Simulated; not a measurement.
# S4Yb2Na2, PBE: a self-consistent calculation at fixed positions

Program: an electronic-structure code (development build), plane waves with its own PAW datasets. The cell is strained, with displaced atoms. It was generated, and needn't be a real material.

## Input

Lengths are in Å, energies in eV and positions fractional. Keys for the starting density, mixing and convergence are left out.

```yaml
crystal:
  lattice:
    - [5.909869, 3.405577, -0.073587]
    - [-1.97682, 3.417466, -0.025267]
    - [1.928763, 1.061663, 6.797752]
  atoms:
    - { symbol: S, position: [0.244812, 0.497423, 0.804912] }
    - { symbol: S, position: [0.736773, 0.998123, 0.791507] }
    - { symbol: S, position: [0.241502, 0.995476, 0.242816] }
    - { symbol: S, position: [0.756763, 0.505669, 0.21784] }
    - { symbol: Yb, position: [0.990441, 0.999251, 0.004947], spin: 1.0 }
    - { symbol: Yb, position: [0.496, 0.484886, 0.006106], spin: 1.0 }
    - { symbol: Na, position: [0.002417, 0.492155, 0.48824] }
    - { symbol: Na, position: [0.499597, 0.000101, 0.502339] }
kpoints:
  mp_grid: { grid: [3, 5, 3], shift: [0.5, 0.0, 0.0] }
magnetization:
  spin_polarized: true
scf:
  occupations: { method: fermi_dirac }
hamiltonian:
  pseudopotentials: { kind: paw }
  xc: pbe
basis:
  ecutwfc: 420
```

## Result

- Free energy: -34183.6364 eV per cell, -4272.9545 eV per atom (its zero depends on the PAW datasets)
- Energy extrapolated to zero smearing: -34183.4582 eV per cell
- Valence electrons: 90
- k-points at the start of the run: 23
- Spin: collinear
- Total spin moment of the cell: about 1.3 μB

Electrons near each atom are the smooth valence density's integral over a sphere (radii in Å: S 1.32, Yb 1.40, Na 1.40). The spheres may overlap, only waves up to 11 Å⁻¹ are summed, and the values aren't ionic charges. The spin moments are the program's own, from other spheres that don't overlap.

| Atom | Electrons | Spin moment, μB |
|---|---|---|
| S 1 | 5.39 | 0.06 |
| S 2 | 5.38 | 0.05 |
| S 3 | 5.33 | 0.06 |
| S 4 | 5.39 | 0.06 |
| Yb 5 | 22.02 | 0.48 |
| Yb 6 | 22.03 | 0.48 |
| Na 7 | 8.24 | 0.00 |
| Na 8 | 8.21 | 0.00 |

Long-wave Fourier components of the smooth valence density, as its integral over the cell times exp(-iG·r), in electrons:

| h k l | d, Å | Re | Im |
|---|---|---|---|
| 0 0 1 | 6.821 | 31.5 | -2.39 |
| 1 0 0 | 6.512 | 0.21 | 0.58 |
| 1 0 1 | 5.619 | -0.21 | -0.03 |
| 1 0 -1 | 4.135 | 0.16 | 2.23 |
| 0 1 0 | 3.948 | 0.09 | -1.83 |
| 1 0 2 | 3.476 | 1.33 | 1.79 |
| 0 1 -1 | 3.436 | -0.88 | -1.99 |
| 0 0 2 | 3.410 | 37.3 | 0.55 |
| 0 1 1 | 3.398 | -0.59 | -0.45 |
| 1 1 0 | 3.379 | 20.4 | 2.98 |
| 1 -1 0 | 3.372 | 20.7 | 0.17 |
| 2 0 1 | 3.352 | 18.7 | 1.60 |
| 2 0 0 | 3.256 | 35.6 | 1.96 |
| 1 -1 1 | 3.243 | 35.9 | -0.68 |

This state isn't known to be the ground state.
